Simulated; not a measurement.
# NdGd3As4, PBE: a self-consistent calculation at fixed positions

Program: an electronic-structure code (development build), plane waves with its own PAW datasets. The cell is a crystal's, with a point defect. It was generated, and needn't be a real material.

## Input

Lengths are in Å, energies in eV and positions fractional. Keys for the starting density, mixing and convergence are left out.

```yaml
crystal:
  lattice:
    - [-5.966261, 0.045388, -0.047648]
    - [0.047648, -0.013457, 5.884614]
    - [2.961566, 5.909545, 2.952675]
  atoms:
    - { symbol: Nd, position: [0.982444, 0.986997, 0.998582] }
    - { symbol: Gd, position: [0.475197, 0.462312, 0.026531] }
    - { symbol: Gd, position: [0.755933, 0.760099, 0.50779] }
    - { symbol: Gd, position: [0.27412, 0.24574, 0.516744] }
    - { symbol: As, position: [0.764671, 0.219936, 0.484744] }
    - { symbol: As, position: [0.22956, 0.734365, 0.482317] }
    - { symbol: As, position: [0.004632, 0.493704, 0.977727] }
    - { symbol: As, position: [0.496443, 0.987776, 0.984299] }
kpoints:
  mp_grid: { grid: [4, 4, 3], shift: [0.0, 0.5, 0.5] }
magnetization:
  spin_polarized: true
scf:
  occupations: { method: fermi_dirac }
hamiltonian:
  pseudopotentials: { kind: paw }
  xc: pbe
basis:
  ecutwfc: 420
```

## Result

- Free energy: -54763.3748 eV per cell, -6845.4219 eV per atom (its zero depends on the PAW datasets)
- Energy extrapolated to zero smearing: -54763.3397 eV per cell
- Valence electrons: 128
- k-points at the start of the run: 24
- Spin: collinear
- Total spin moment of the cell: about 24.0 μB

Electrons near each atom are the smooth valence density's integral over a sphere (radii in Å: Nd 1.40, Gd 1.40, As 1.40). The spheres may overlap, only waves up to 11 Å⁻¹ are summed, and the values aren't ionic charges. The spin moments are the program's own, from other spheres that don't overlap.

| Atom | Electrons | Spin moment, μB |
|---|---|---|
| Nd 1 | 11.55 | 3.08 |
| Gd 2 | 15.72 | 6.89 |
| Gd 3 | 15.73 | 6.88 |
| Gd 4 | 15.69 | 6.91 |
| As 5 | 14.30 | -0.06 |
| As 6 | 14.20 | -0.07 |
| As 7 | 14.27 | -0.07 |
| As 8 | 14.25 | -0.07 |

Long-wave Fourier components of the smooth valence density, as its integral over the cell times exp(-iG·r), in electrons:

| h k l | d, Å | Re | Im |
|---|---|---|---|
| 0 0 1 | 5.938 | -4.16 | 0.35 |
| 1 0 0 | 5.363 | -2.65 | -1.58 |
| 1 0 -1 | 5.298 | -5.30 | -4.56 |
| 0 1 0 | 5.282 | -1.16 | -1.91 |
| 0 1 1 | 5.263 | -5.47 | -0.33 |
| 1 -1 -1 | 4.223 | -4.44 | 0.18 |
| 1 1 0 | 4.156 | -5.28 | 12.3 |
| 1 -1 0 | 3.464 | -1.50 | 1.64 |
| 1 -1 -2 | 3.419 | 0.14 | 18.5 |
| 1 1 1 | 3.417 | -1.53 | -9.85 |
| 1 1 -1 | 3.393 | -3.59 | 6.81 |
| 1 0 1 | 3.322 | -4.54 | 0.22 |
| 0 1 -1 | 3.291 | -5.75 | -3.18 |
| 0 1 2 | 3.278 | -3.37 | 1.60 |

This state isn't known to be the ground state. An open f shell has many self-consistent states, and a run often ends in a higher one.
